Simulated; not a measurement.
# InLuAu, r2SCAN: a self-consistent calculation at fixed positions

Program: an electronic-structure code (development build), plane waves with its own PAW datasets. The cell is a known structure type with other elements put in, then strained and with its atoms displaced. It was generated, and needn't be a real material.

## Input

Lengths are in Å, energies in eV and positions fractional. Keys for the starting density, mixing and convergence are left out.

```yaml
crystal:
  lattice:
    - [-0.008172, 3.344967, 3.354916]
    - [3.323911, -0.013269, 3.360013]
    - [3.314691, 3.340844, -0.004048]
  atoms:
    - { symbol: In, position: [0.986255, 0.084351, 0.939095] }
    - { symbol: Lu, position: [0.524159, 0.52795, 0.430035] }
    - { symbol: Au, position: [0.22807, 0.318187, 0.268635] }
kpoints:
  mp_grid: { grid: [5, 5, 5], shift: [0.0, 0.0, 0.0] }
magnetization:
  spin_polarized: false
scf:
  occupations: { method: fermi_dirac }
  lower_state_search: "off"
hamiltonian:
  pseudopotentials: { kind: paw }
  xc: r2scan
basis:
  ecutwfc: 500
```

## Result

- Free energy: -33520.6721 eV per cell, -11173.5574 eV per atom (its zero depends on the PAW datasets)
- Energy extrapolated to zero smearing: -33520.6433 eV per cell
- Valence electrons: 57
- k-points at the start of the run: 63
- Spin: not polarised

Electrons near each atom are the smooth valence density's integral over a sphere (radii in Å: In 1.40, Lu 1.40, Au 1.40). The spheres may overlap, only waves up to 11 Å⁻¹ are summed, and the values aren't ionic charges.

| Atom | Electrons |
|---|---|
| In 1 | 11.57 |
| Lu 2 | 22.86 |
| Au 3 | 18.10 |

Long-wave Fourier components of the smooth valence density, as its integral over the cell times exp(-iG·r), in electrons:

| h k l | d, Å | Re | Im |
|---|---|---|---|
| 0 1 0 | 3.872 | -17.1 | -14.1 |
| 1 0 0 | 3.864 | -8.09 | -10.2 |
| 0 0 1 | 3.858 | -10.8 | -18.9 |
| 1 1 1 | 3.852 | -4.51 | 10.1 |
| 1 1 0 | 3.360 | 12.4 | -5.72 |
| 1 0 1 | 3.349 | 12.0 | 8.64 |
| 0 1 1 | 3.323 | 14.7 | 10.1 |
| 0 1 -1 | 2.375 | 24.2 | -15.9 |
| 2 1 1 | 2.369 | 29.1 | -2.83 |
| 1 -1 0 | 2.365 | 27.0 | 8.58 |
| 1 2 1 | 2.363 | 25.5 | -10.9 |
| 1 0 -1 | 2.362 | 26.4 | -7.59 |
| 1 1 2 | 2.353 | 25.6 | 4.99 |
| 1 2 0 | 2.026 | -3.84 | 7.49 |

This state isn't known to be the ground state.
